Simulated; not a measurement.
# B2Lu, PBE: a self-consistent calculation at fixed positions

Program: an electronic-structure code (development build), plane waves with its own PAW datasets. The cell is strained, with displaced atoms. It was generated, and needn't be a real material.

## Input

Lengths are in Å, energies in eV and positions fractional. Keys for the starting density, mixing and convergence are left out.

```yaml
crystal:
  lattice:
    - [3.215973, -0.022296, -0.068154]
    - [-1.627295, 2.783513, 0.045558]
    - [-0.077858, 0.015145, 3.73417]
  atoms:
    - { symbol: B, position: [0.378414, 0.617001, 0.561875] }
    - { symbol: B, position: [0.627454, 0.251441, 0.580051] }
    - { symbol: Lu, position: [0.042346, 0.958296, 0.949585] }
kpoints:
  mp_grid: { grid: [6, 6, 5], shift: [0.0, 0.0, 0.0] }
magnetization:
  spin_polarized: false
scf:
  occupations: { method: fermi_dirac }
  lower_state_search: "off"
hamiltonian:
  pseudopotentials: { kind: paw }
  xc: pbe
basis:
  ecutwfc: 420
```

## Result

- Free energy: -15044.8298 eV per cell, -5014.9433 eV per atom (its zero depends on the PAW datasets)
- Energy extrapolated to zero smearing: -15044.8155 eV per cell
- Valence electrons: 31
- k-points at the start of the run: 92
- Spin: not polarised

Electrons near each atom are the smooth valence density's integral over a sphere (radii in Å: B 1.15, Lu 1.40). The spheres may overlap, only waves up to 11 Å⁻¹ are summed, and the values aren't ionic charges.

| Atom | Electrons |
|---|---|
| B 1 | 3.23 |
| B 2 | 3.29 |
| Lu 3 | 23.52 |

Long-wave Fourier components of the smooth valence density, as the integral over the cell of the density times exp(-iG·r), in electrons:

| h k l | d, Å | Re | Im |
|---|---|---|---|
| 0 0 1 | 3.732 | 15.0 | 7.74 |
| 1 -1 0 | 2.797 | 13.4 | -7.94 |
| 0 1 0 | 2.772 | 14.9 | 3.82 |
| 1 0 0 | 2.764 | 14.0 | -4.27 |
| 1 -1 -1 | 2.283 | 9.89 | -10.6 |
| 1 0 -1 | 2.256 | 12.8 | -7.16 |
| 0 1 1 | 2.234 | 12.4 | 7.55 |
| 0 1 -1 | 2.217 | 14.1 | -0.31 |
| 1 -1 1 | 2.196 | 13.7 | -3.36 |
| 1 0 1 | 2.188 | 14.5 | 0.20 |
| 0 0 2 | 1.866 | 9.68 | 6.25 |
| 1 -2 0 | 1.612 | 6.81 | -6.90 |
| 2 -1 0 | 1.607 | 6.81 | -6.86 |
| 1 1 0 | 1.593 | 9.53 | 0.04 |

This state isn't known to be the ground state.
